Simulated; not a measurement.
# P2Rh4, a composed functional: a self-consistent calculation at fixed positions

Program: an electronic-structure code (development build), plane waves with its own PAW datasets. The cell is a known structure type with other elements put in, at an estimated volume. It was generated, and needn't be a real material.

## Input

Lengths are in Å, energies in eV and positions fractional. Keys for the starting density, mixing and convergence are left out.

```yaml
crystal:
  lattice:
    - [0.0, 3.475828, 3.475828]
    - [3.475828, 0.0, 3.475828]
    - [3.475828, 3.475828, 0.0]
  atoms:
    - { symbol: P, position: [0.0, 0.0, 0.0] }
    - { symbol: P, position: [0.25, 0.25, 0.25] }
    - { symbol: Rh, position: [0.625, 0.625, 0.625] }
    - { symbol: Rh, position: [0.125, 0.625, 0.625] }
    - { symbol: Rh, position: [0.625, 0.625, 0.125] }
    - { symbol: Rh, position: [0.625, 0.125, 0.625] }
kpoints:
  mp_grid: { grid: [5, 5, 5], shift: [0.0, 0.0, 0.0] }
magnetization:
  spin_polarized: false
scf:
  occupations: { method: gaussian, width: 0.0554 }
  lower_state_search: "off"
hamiltonian:
  pseudopotentials: { kind: paw }
  xc: { exchange: r2scan, correlation: pbesol }
basis:
  ecutwfc: 500
```

## Result

- Free energy: -27211.6029 eV per cell, -4535.2671 eV per atom (its zero depends on the PAW datasets)
- Energy extrapolated to zero smearing: -27211.6002 eV per cell
- Valence electrons: 78
- k-points at the start of the run: 10
- Spin: not polarised

Electrons near each atom are the smooth valence density's integral over a sphere (radii in Å: P 1.39, Rh 1.40). The spheres may overlap, only waves up to 11 Å⁻¹ are summed, and the values aren't ionic charges.

| Atom | Electrons |
|---|---|
| P 1 | 4.23 |
| P 2 | 4.23 |
| Rh 3 | 16.76 |
| Rh 4 | 16.76 |
| Rh 5 | 16.76 |
| Rh 6 | 16.76 |

Long-wave Fourier components of the smooth valence density, as the integral over the cell of the density times exp(-iG·r), in electrons:

| h k l | d, Å | Re | Im |
|---|---|---|---|
| 0 0 1 | 4.013 | -15.6 | 15.6 |
| 0 1 0 | 4.013 | -15.6 | 15.6 |
| 1 0 0 | 4.013 | -15.6 | 15.6 |
| 1 1 1 | 4.013 | -15.6 | -15.6 |
| 0 1 -1 | 2.458 | 1.82 | 0.00 |
| 1 0 -1 | 2.458 | 1.82 | 0.00 |
| 1 1 2 | 2.458 | 1.82 | 0.00 |
| 1 2 1 | 2.458 | 1.82 | 0.00 |
| 1 -1 0 | 2.458 | 1.82 | 0.00 |
| 2 1 1 | 2.458 | 1.82 | 0.00 |
| 0 1 2 | 2.096 | 10.6 | 10.6 |
| 0 2 1 | 2.096 | 10.6 | 10.6 |
| 1 0 2 | 2.096 | 10.6 | 10.6 |
| 1 1 -1 | 2.096 | 10.6 | -10.6 |

This state isn't known to be the ground state.
